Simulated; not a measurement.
# La2As6, PBE: a self-consistent calculation at fixed positions

Program: an electronic-structure code (development build), plane waves with its own PAW datasets. The cell is a known structure type with other elements put in, at an estimated volume. It was generated, and needn't be a real material.

## Input

Lengths are in Å, energies in eV and positions fractional. Keys for the starting density, mixing and convergence are left out.

```yaml
crystal:
  lattice:
    - [5.937709, 0.0, 0.0]
    - [1.461098, 5.73211, 0.0]
    - [1.008477, 1.834229, 5.607432]
  atoms:
    - { symbol: La, position: [0.301, 0.378, 0.369] }
    - { symbol: La, position: [0.699, 0.622, 0.631] }
    - { symbol: As, position: [0.003, 0.2, 0.996] }
    - { symbol: As, position: [0.997, 0.8, 0.004] }
    - { symbol: As, position: [0.138, 0.814, 0.583] }
    - { symbol: As, position: [0.862, 0.186, 0.417] }
    - { symbol: As, position: [0.407, 0.206, 0.909] }
    - { symbol: As, position: [0.593, 0.794, 0.091] }
kpoints:
  mp_grid: { grid: [3, 4, 3], shift: [0.5, 0.0, 0.0] }
magnetization:
  spin_polarized: false
scf:
  occupations: { method: gaussian, width: 0.0206 }
  lower_state_search: "off"
hamiltonian:
  pseudopotentials: { kind: paw }
  xc: pbe
basis:
  ecutwfc: 420
```

## Result

- Free energy: -41641.6758 eV per cell, -5205.2095 eV per atom (its zero depends on the PAW datasets)
- Energy extrapolated to zero smearing: -41641.6750 eV per cell
- Valence electrons: 112
- k-points at the start of the run: 19
- Spin: not polarised

Electrons near each atom are the smooth valence density's integral over a sphere (radii in Å: La 1.40, As 1.40). The spheres may overlap, only waves up to 11 Å⁻¹ are summed, and the values aren't ionic charges.

| Atom | Electrons |
|---|---|
| La 1 | 8.24 |
| La 2 | 8.24 |
| As 3 | 14.23 |
| As 4 | 14.23 |
| As 5 | 14.17 |
| As 6 | 14.17 |
| As 7 | 14.22 |
| As 8 | 14.22 |

Long-wave Fourier components of the smooth valence density, as its integral over the cell times exp(-iG·r), in electrons:

| h k l | d, Å | Re | Im |
|---|---|---|---|
| 1 0 0 | 5.729 | 16.4 | 0.00 |
| 0 0 1 | 5.607 | 14.8 | 0.00 |
| 0 1 0 | 5.448 | 14.2 | 0.00 |
| 0 1 1 | 4.707 | 6.86 | 0.00 |
| 1 1 0 | 4.426 | 6.25 | 0.00 |
| 1 0 1 | 4.208 | 3.85 | 0.00 |
| 1 1 1 | 4.200 | -27.7 | 0.00 |
| 1 0 -1 | 3.833 | -11.6 | 0.00 |
| 1 -1 0 | 3.597 | 13.2 | 0.00 |
| 0 1 -1 | 3.413 | 12.0 | 0.00 |
| 1 -1 -1 | 3.252 | -7.88 | 0.00 |
| 1 1 -1 | 3.029 | -17.2 | 0.00 |
| 0 1 2 | 2.884 | 51.2 | 0.00 |
| 2 0 0 | 2.864 | 18.1 | 0.00 |

This state isn't known to be the ground state.
